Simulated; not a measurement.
# Fe4Na4O8, PBE: a self-consistent calculation at fixed positions

Program: an electronic-structure code (development build), plane waves with its own PAW datasets. The cell matches entry 1009034 of the Crystallography Open Database, at 1.048 times its volume per atom.

## Input

Lengths are in Å, energies in eV and positions fractional. Keys for the starting density, mixing and convergence are left out.

```yaml
crystal:
  lattice:
    - [5.76100651, 0.0, 0.0]
    - [0.0, 7.24797998, 0.0]
    - [0.0, 0.0, 5.46137729]
  atoms:
    - { symbol: Fe, position: [0.075, 0.128, 0.0] }
    - { symbol: Fe, position: [0.925, 0.872, 0.5] }
    - { symbol: Fe, position: [0.425, 0.628, 0.5] }
    - { symbol: Fe, position: [0.575, 0.372, 0.0] }
    - { symbol: Na, position: [0.4, 0.135, 0.5] }
    - { symbol: Na, position: [0.6, 0.865, 0.0] }
    - { symbol: Na, position: [0.1, 0.635, 0.0] }
    - { symbol: Na, position: [0.9, 0.365, 0.5] }
    - { symbol: O, position: [0.05, 0.1, 0.33] }
    - { symbol: O, position: [0.95, 0.9, 0.83] }
    - { symbol: O, position: [0.45, 0.6, 0.83] }
    - { symbol: O, position: [0.55, 0.4, 0.33] }
    - { symbol: O, position: [0.38, 0.125, 0.9] }
    - { symbol: O, position: [0.62, 0.875, 0.4] }
    - { symbol: O, position: [0.12, 0.625, 0.4] }
    - { symbol: O, position: [0.88, 0.375, 0.9] }
kpoints:
  mp_grid: { grid: [3, 3, 4], shift: [0.0, 0.0, 0.0] }
magnetization:
  spin_polarized: true
scf:
  occupations: { method: fermi_dirac }
hamiltonian:
  pseudopotentials: { kind: paw }
  xc: pbe
basis:
  ecutwfc: 420
```

## Result

- Free energy: -28409.5025 eV per cell, -1775.5939 eV per atom (its zero depends on the PAW datasets)
- Energy extrapolated to zero smearing: -28409.5014 eV per cell
- Valence electrons: 148
- k-points at the start of the run: 19 (the crystal's symmetry wasn't imposed)
- Spin: collinear
- Total spin moment of the cell: about 0.0 μB

Electrons near each atom are the smooth valence density's integral over a sphere (radii in Å: Fe 1.40, Na 1.40, O 0.95). The spheres may overlap, only waves up to 11 Å⁻¹ are summed, and the values aren't ionic charges. The spin moments are the program's own, from other spheres that don't overlap.

| Atom | Electrons | Spin moment, μB |
|---|---|---|
| Fe 1 | 15.94 | -3.26 |
| Fe 2 | 15.94 | 3.26 |
| Fe 3 | 15.94 | -3.26 |
| Fe 4 | 15.94 | 3.26 |
| Na 5 | 8.50 | 0.00 |
| Na 6 | 8.50 | 0.00 |
| Na 7 | 8.50 | 0.00 |
| Na 8 | 8.50 | 0.00 |
| O 9 | 5.66 | -0.07 |
| O 10 | 5.66 | 0.07 |
| O 11 | 5.66 | -0.07 |
| O 12 | 5.66 | 0.07 |
| O 13 | 5.62 | -0.11 |
| O 14 | 5.62 | 0.11 |
| O 15 | 5.62 | -0.11 |
| O 16 | 5.62 | 0.11 |

Long-wave Fourier components of the smooth valence density, as its integral over the cell times exp(-iG·r), in electrons:

| h k l | d, Å | Re | Im |
|---|---|---|---|
| 1 1 0 | 4.510 | 22.0 | 0.00 |
| 1 -1 0 | 4.510 | 22.0 | 0.00 |
| 0 1 1 | 4.362 | -2.17 | -21.4 |
| 0 1 -1 | 4.362 | 2.17 | -21.4 |
| 0 2 0 | 3.624 | 0.86 | 0.00 |
| 1 1 1 | 3.478 | 1.29 | -9.56 |
| 1 1 -1 | 3.478 | -1.29 | -9.56 |
| 1 -1 1 | 3.478 | 1.29 | -9.56 |
| 1 -1 -1 | 3.478 | -1.29 | -9.56 |
| 1 2 0 | 3.067 | -54.4 | 0.00 |
| 1 -2 0 | 3.067 | 54.4 | 0.00 |
| 2 0 0 | 2.881 | 49.2 | 0.00 |
| 0 0 2 | 2.731 | 64.2 | 30.4 |
| 2 1 0 | 2.677 | -0.24 | 0.00 |

This state isn't known to be the ground state.
